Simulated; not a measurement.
# Ni2Te4, r2SCAN with spin-orbit coupling: a self-consistent calculation at fixed positions

Program: an electronic-structure code (development build), plane waves with its own PAW datasets. The cell is strained, with displaced atoms. It was generated, and needn't be a real material.

## Input

Lengths are in Å, energies in eV and positions fractional. Keys for the starting density, mixing and convergence are left out.

```yaml
crystal:
  lattice:
    - [1.843112, 3.399021, -5.206881]
    - [-1.940933, 3.356179, -0.062694]
    - [1.96718, 3.272015, 5.171925]
  atoms:
    - { symbol: Ni, position: [0.994583, 0.013597, 0.998773] }
    - { symbol: Ni, position: [0.500915, 0.994944, 0.512851] }
    - { symbol: Te, position: [0.04656, 0.329301, 0.299597] }
    - { symbol: Te, position: [0.547145, 0.323007, 0.8032] }
    - { symbol: Te, position: [0.443939, 0.669709, 0.200717] }
    - { symbol: Te, position: [0.967549, 0.664541, 0.714488] }
kpoints:
  mp_grid: { grid: [3, 5, 3], shift: [0.5, 0.5, 0.5] }
magnetization:
  noncollinear: true
  spin_orbit: true
scf:
  occupations: { method: fermi_dirac }
hamiltonian:
  pseudopotentials: { kind: paw_fr }
  xc: r2scan
basis:
  ecutwfc: 500
```

## Result

- Free energy: -39622.4610 eV per cell, -6603.7435 eV per atom (its zero depends on the PAW datasets)
- Energy extrapolated to zero smearing: -39622.4024 eV per cell
- Valence electrons: 100
- k-points at the start of the run: 23
- Spin: spinor wavefunctions, with every site's spin moment under 0.01 μB

Electrons near each atom are the smooth valence density's integral over a sphere (radii in Å: Ni 1.38, Te 1.40). The spheres may overlap, only waves up to 11 Å⁻¹ are summed, and the values aren't ionic charges.

| Atom | Electrons |
|---|---|
| Ni 1 | 17.93 |
| Ni 2 | 17.80 |
| Te 3 | 14.13 |
| Te 4 | 14.15 |
| Te 5 | 14.12 |
| Te 6 | 14.14 |

Long-wave Fourier components of the smooth valence density, as its integral over the cell times exp(-iG·r), in electrons:

| h k l | d, Å | Re | Im |
|---|---|---|---|
| 0 0 1 | 5.613 | 1.45 | 1.67 |
| 1 0 0 | 5.570 | 0.55 | -1.19 |
| 1 0 -1 | 5.187 | 32.0 | 1.64 |
| 1 1 0 | 3.670 | 0.59 | 0.03 |
| 0 1 1 | 3.592 | -0.30 | 0.11 |
| 0 1 0 | 3.349 | 9.02 | -1.18 |
| 1 1 1 | 3.345 | 9.43 | -1.02 |
| 1 0 1 | 3.319 | 6.30 | 0.06 |
| 1 0 -2 | 3.078 | -0.02 | -1.75 |
| 2 0 -1 | 3.056 | -1.75 | -0.75 |
| 1 1 -1 | 2.856 | 58.0 | 1.93 |
| 2 1 0 | 2.842 | -4.67 | -0.19 |
| 0 0 2 | 2.806 | -3.04 | -0.23 |
| 2 0 0 | 2.785 | 55.5 | 0.17 |

This state isn't known to be the ground state.
